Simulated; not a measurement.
# Ca2F12Pb2, r2SCAN: a self-consistent calculation at fixed positions

Program: an electronic-structure code (development build), plane waves with its own PAW datasets. The cell is a known structure type with other elements put in, at an estimated volume. It was generated, and needn't be a real material.

## Input

Lengths are in Å, energies in eV and positions fractional. Keys for the starting density, mixing and convergence are left out.

```yaml
crystal:
  lattice:
    - [5.132705, 0.0, 0.0]
    - [0.0, 5.132705, 0.0]
    - [0.0, 0.0, 8.827071]
  atoms:
    - { symbol: Ca, position: [0.0, 0.0, 0.0] }
    - { symbol: Ca, position: [0.0, 0.0, 0.5] }
    - { symbol: F, position: [0.196, 0.196, 0.25] }
    - { symbol: F, position: [0.804, 0.196, 0.75] }
    - { symbol: F, position: [0.804, 0.804, 0.25] }
    - { symbol: F, position: [0.196, 0.804, 0.75] }
    - { symbol: F, position: [0.804, 0.804, 0.75] }
    - { symbol: F, position: [0.196, 0.804, 0.25] }
    - { symbol: F, position: [0.196, 0.196, 0.75] }
    - { symbol: F, position: [0.804, 0.196, 0.25] }
    - { symbol: F, position: [0.0, 0.5, 0.5] }
    - { symbol: F, position: [0.5, 0.0, 0.0] }
    - { symbol: F, position: [0.5, 0.5, 0.0] }
    - { symbol: F, position: [0.5, 0.5, 0.5] }
    - { symbol: Pb, position: [0.5, 0.5, 0.25] }
    - { symbol: Pb, position: [0.5, 0.5, 0.75] }
kpoints:
  mp_grid: { grid: [4, 4, 2], shift: [0.0, 0.0, 0.5] }
magnetization:
  spin_polarized: false
scf:
  occupations: { method: fermi_dirac }
  lower_state_search: "off"
hamiltonian:
  pseudopotentials: { kind: paw }
  xc: r2scan
basis:
  ecutwfc: 500
```

## Result

- Free energy: -37204.4238 eV per cell, -2325.2765 eV per atom (its zero depends on the PAW datasets)
- Energy extrapolated to zero smearing: -37204.3773 eV per cell
- Valence electrons: 132
- k-points at the start of the run: 6
- Spin: not polarised

Electrons near each atom are the smooth valence density's integral over a sphere (radii in Å: Ca 1.40, F 0.96, Pb 1.40). The spheres may overlap, only waves up to 11 Å⁻¹ are summed, and the values aren't ionic charges.

| Atom | Electrons |
|---|---|
| Ca 1 | 8.19 |
| Ca 2 | 8.19 |
| F 3 | 6.68 |
| F 4 | 6.68 |
| F 5 | 6.68 |
| F 6 | 6.68 |
| F 7 | 6.68 |
| F 8 | 6.68 |
| F 9 | 6.68 |
| F 10 | 6.68 |
| F 11 | 6.67 |
| F 12 | 6.67 |
| F 13 | 6.71 |
| F 14 | 6.71 |
| Pb 15 | 11.79 |
| Pb 16 | 11.79 |

Long-wave Fourier components of the smooth valence density, as its integral over the cell times exp(-iG·r), in electrons:

| h k l | d, Å | Re | Im |
|---|---|---|---|
| 0 1 0 | 5.133 | -1.75 | 0.00 |
| 1 0 0 | 5.133 | -1.75 | 0.00 |
| 0 1 1 | 4.437 | 13.2 | 0.00 |
| 0 1 -1 | 4.437 | 13.2 | 0.00 |
| 1 0 1 | 4.437 | -13.2 | 0.00 |
| 1 0 -1 | 4.437 | -13.2 | 0.00 |
| 0 0 2 | 4.413 | -30.8 | 0.00 |
| 1 1 0 | 3.629 | 34.9 | 0.00 |
| 1 -1 0 | 3.629 | 34.9 | 0.00 |
| 0 1 2 | 3.346 | 1.47 | 0.00 |
| 0 1 -2 | 3.346 | 1.47 | 0.00 |
| 1 0 2 | 3.346 | 1.47 | 0.00 |
| 1 0 -2 | 3.346 | 1.47 | 0.00 |
| 1 1 2 | 2.803 | -7.77 | 0.00 |

This state isn't known to be the ground state.
